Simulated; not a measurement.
# N2Sm4S3, PBE +U: a self-consistent calculation at fixed positions

Program: an electronic-structure code (development build), plane waves with its own PAW datasets. The cell is strained, with displaced atoms. It was generated, and needn't be a real material.

## Input

Lengths are in Å, energies in eV and positions fractional. Keys for the starting density, mixing and convergence are left out.

```yaml
crystal:
  lattice:
    - [0.026376, 3.97775, -0.086679]
    - [6.680318, -1.944483, -0.049102]
    - [0.286225, 2.162671, -7.892412]
  atoms:
    - { symbol: "N", position: [0.282569, 0.932098, 0.361546] }
    - { symbol: "N", position: [0.712823, 0.060823, 0.641697] }
    - { symbol: Sm, position: [0.306674, 0.734125, 0.138407] }
    - { symbol: Sm, position: [0.711459, 0.27263, 0.85551] }
    - { symbol: S, position: [0.406149, 0.564112, 0.777434] }
    - { symbol: S, position: [0.598096, 0.445504, 0.221661] }
    - { symbol: S, position: [0.998685, 0.002542, 0.003977] }
    - { symbol: Sm, position: [0.109253, 0.859337, 0.646877] }
    - { symbol: Sm, position: [0.897784, 0.140454, 0.358144] }
kpoints:
  mp_grid: { grid: [5, 3, 3], shift: [0.0, 0.5, 0.0] }
magnetization:
  spin_polarized: true
scf:
  occupations: { method: fermi_dirac }
hamiltonian:
  pseudopotentials: { kind: paw }
  xc: pbe
  hubbard:
    projectors: all-electron-ortho-atomic
    sites: [{ species: Sm, l: f, u_eff: 4.86 }]
basis:
  ecutwfc: 420
```

## Result

- Free energy: -36463.4584 eV per cell, -4051.4954 eV per atom (its zero depends on the PAW datasets)
- Energy extrapolated to zero smearing: -36463.4502 eV per cell
- Valence electrons: 92
- k-points at the start of the run: 23
- Spin: collinear
- Total spin moment of the cell: about 0.0 μB

Electrons near each atom are the smooth valence density's integral over a sphere (radii in Å: N 1.02, Sm 1.40, S 1.32). The spheres may overlap, only waves up to 11 Å⁻¹ are summed, and the values aren't ionic charges. The spin moments are the program's own, from other spheres that don't overlap.

| Atom | Electrons | Spin moment, μB |
|---|---|---|
| N 1 | 4.84 | -0.01 |
| N 2 | 4.85 | -0.01 |
| Sm 3 | 13.65 | -4.92 |
| Sm 4 | 13.63 | -4.93 |
| S 5 | 5.37 | 0.03 |
| S 6 | 5.36 | 0.03 |
| S 7 | 5.43 | 0.03 |
| Sm 8 | 13.70 | 4.89 |
| Sm 9 | 13.68 | 4.89 |

Long-wave Fourier components of the smooth valence density, as its integral over the cell times exp(-iG·r), in electrons:

| h k l | d, Å | Re | Im |
|---|---|---|---|
| 0 0 1 | 7.839 | 1.46 | 0.53 |
| 0 1 0 | 6.686 | 18.4 | 0.51 |
| 0 1 1 | 5.212 | -10.5 | 0.25 |
| 0 1 -1 | 4.970 | -17.2 | 0.62 |
| 0 0 2 | 3.920 | -14.6 | -0.20 |
| 1 0 1 | 3.762 | -17.5 | 0.62 |
| 1 -1 1 | 3.715 | 6.81 | -0.59 |
| 1 -1 0 | 3.668 | -15.2 | 0.84 |
| 1 0 0 | 3.667 | 5.83 | 0.07 |
| 0 1 2 | 3.455 | 34.8 | -0.38 |
| 0 2 0 | 3.343 | -8.80 | 0.62 |
| 0 1 -2 | 3.312 | -23.7 | 0.48 |
| 1 0 2 | 3.170 | -14.1 | 0.86 |
| 0 2 1 | 3.130 | -17.7 | 0.13 |

This state isn't known to be the ground state. An open f shell has many self-consistent states, and a run often ends in a higher one.
